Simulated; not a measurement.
# SnTiPt, r2SCAN: a self-consistent calculation at fixed positions

Program: an electronic-structure code (development build), plane waves with its own PAW datasets. The cell matches entry 1522660 of the Crystallography Open Database, at 0.979 times its volume per atom.

## Input

Lengths are in Å, energies in eV and positions fractional. Keys for the starting density, mixing and convergence are left out.

```yaml
crystal:
  lattice:
    - [0.0, 3.057806, 3.057806]
    - [3.057806, 0.0, 3.057806]
    - [3.057806, 3.057806, 0.0]
  atoms:
    - { symbol: Sn, position: [0.5, 0.5, 0.5] }
    - { symbol: Ti, position: [0.0, 0.0, 0.0] }
    - { symbol: Pt, position: [0.25, 0.25, 0.25] }
kpoints:
  mp_grid: { grid: [5, 5, 5], shift: [0.0, 0.0, 0.0] }
magnetization:
  spin_polarized: false
scf:
  occupations: { method: fermi_dirac }
  lower_state_search: "off"
hamiltonian:
  pseudopotentials: { kind: paw }
  xc: r2scan
basis:
  ecutwfc: 500
```

## Result

- Free energy: -21082.5821 eV per cell, -7027.5274 eV per atom (its zero depends on the PAW datasets)
- Energy extrapolated to zero smearing: -21082.5815 eV per cell
- Valence electrons: 44
- k-points at the start of the run: 10
- Spin: not polarised

Electrons near each atom are the smooth valence density's integral over a sphere (radii in Å: Sn 1.40, Ti 1.40, Pt 1.40). The spheres may overlap, only waves up to 11 Å⁻¹ are summed, and the values aren't ionic charges.

| Atom | Electrons |
|---|---|
| Sn 1 | 12.55 |
| Ti 2 | 10.88 |
| Pt 3 | 17.40 |

Long-wave Fourier components of the smooth valence density, as the integral over the cell of the density times exp(-iG·r), in electrons:

| h k l | d, Å | Re | Im |
|---|---|---|---|
| 0 0 1 | 3.531 | -1.13 | -12.4 |
| 0 1 0 | 3.531 | -1.13 | -12.4 |
| 1 0 0 | 3.531 | -1.13 | -12.4 |
| 1 1 1 | 3.531 | -1.13 | 12.4 |
| 0 1 1 | 3.058 | 4.57 | 0.00 |
| 1 0 1 | 3.058 | 4.57 | 0.00 |
| 1 1 0 | 3.058 | 4.57 | 0.00 |
| 0 1 -1 | 2.162 | 18.2 | 0.00 |
| 1 0 -1 | 2.162 | 18.2 | 0.00 |
| 1 1 2 | 2.162 | 18.2 | 0.00 |
| 1 2 1 | 2.162 | 18.2 | 0.00 |
| 1 -1 0 | 2.162 | 18.2 | 0.00 |
| 2 1 1 | 2.162 | 18.2 | 0.00 |
| 0 1 2 | 1.844 | -0.35 | 5.31 |

This state isn't known to be the ground state.
